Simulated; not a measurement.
# Rb2O6N2, r2SCAN: a self-consistent calculation at fixed positions

Program: an electronic-structure code (development build), plane waves with its own PAW datasets. The cell is a slab in vacuum. It was generated, and needn't be a real material.

## Input

Lengths are in Å, energies in eV and positions fractional. Keys for the starting density, mixing and convergence are left out.

```yaml
crystal:
  lattice:
    - [5.573593, 0.0, 0.0]
    - [-0.031683, -4.747789, 0.0]
    - [0.0, 0.0, 19.80256221]
  atoms:
    - { symbol: Rb, position: [0.005618, 0.60233, 0.55950139] }
    - { symbol: Rb, position: [0.504045, 0.440341, 0.4364286] }
    - { symbol: O, position: [0.984667, 0.278634, 0.43549117] }
    - { symbol: O, position: [0.485175, 0.751882, 0.56863246] }
    - { symbol: O, position: [0.223103, 0.850355, 0.43307355] }
    - { symbol: O, position: [0.824575, 0.860853, 0.43216225] }
    - { symbol: O, position: [0.658269, 0.133129, 0.57076262] }
    - { symbol: O, position: [0.298948, 0.148391, 0.56777477] }
    - { symbol: "N", position: [0.001323, 0.993953, 0.42923738] }
    - { symbol: "N", position: [0.469865, 0.989074, 0.55877503] }
kpoints:
  mp_grid: { grid: [3, 4, 1], shift: [0.0, 0.0, 0.0] }
magnetization:
  spin_polarized: false
scf:
  occupations: { method: cold, width: 0.0175 }
  lower_state_search: "off"
hamiltonian:
  pseudopotentials: { kind: paw }
  xc: r2scan
efield:
  axis: 3
  dipole_correction: true
basis:
  ecutwfc: 500
```

## Result

- Free energy: -10728.8412 eV per cell, -1072.8841 eV per atom (its zero depends on the PAW datasets)
- Energy extrapolated to zero smearing: -10728.8412 eV per cell
- Valence electrons: 64
- k-points at the start of the run: 7
- Spin: not polarised

Electrons near each atom are the smooth valence density's integral over a sphere (radii in Å: Rb 1.40, O 0.95, N 1.02). The spheres may overlap, only waves up to 11 Å⁻¹ are summed, and the values aren't ionic charges.

| Atom | Electrons |
|---|---|
| Rb 1 | 7.48 |
| Rb 2 | 7.50 |
| O 3 | 5.77 |
| O 4 | 6.26 |
| O 5 | 5.71 |
| O 6 | 6.17 |
| O 7 | 6.00 |
| O 8 | 6.07 |
| N 9 | 6.29 |
| N 10 | 7.21 |

Long-wave Fourier components of the smooth valence density, as its integral over the cell times exp(-iG·r), in electrons:

| h k l | d, Å | Re | Im |
|---|---|---|---|
| 0 0 1 | 19.803 | -58.0 | -0.25 |
| 0 0 2 | 9.901 | 41.5 | 0.36 |
| 0 0 3 | 6.601 | -18.9 | -0.27 |
| 1 0 0 | 5.574 | -1.19 | -2.08 |
| 1 0 1 | 5.365 | 1.79 | -4.11 |
| 1 0 -1 | 5.365 | 0.29 | 7.97 |
| 0 0 4 | 4.951 | -4.46 | 0.01 |
| 1 0 2 | 4.857 | -2.04 | 9.25 |
| 1 0 -2 | 4.857 | 0.73 | -12.3 |
| 0 1 0 | 4.748 | 9.31 | 1.95 |
| 0 1 1 | 4.617 | -7.91 | -1.03 |
| 0 1 -1 | 4.617 | -8.75 | -2.55 |
| 0 1 2 | 4.281 | 4.91 | -0.02 |
| 0 1 -2 | 4.281 | 6.32 | 2.71 |

This state isn't known to be the ground state.
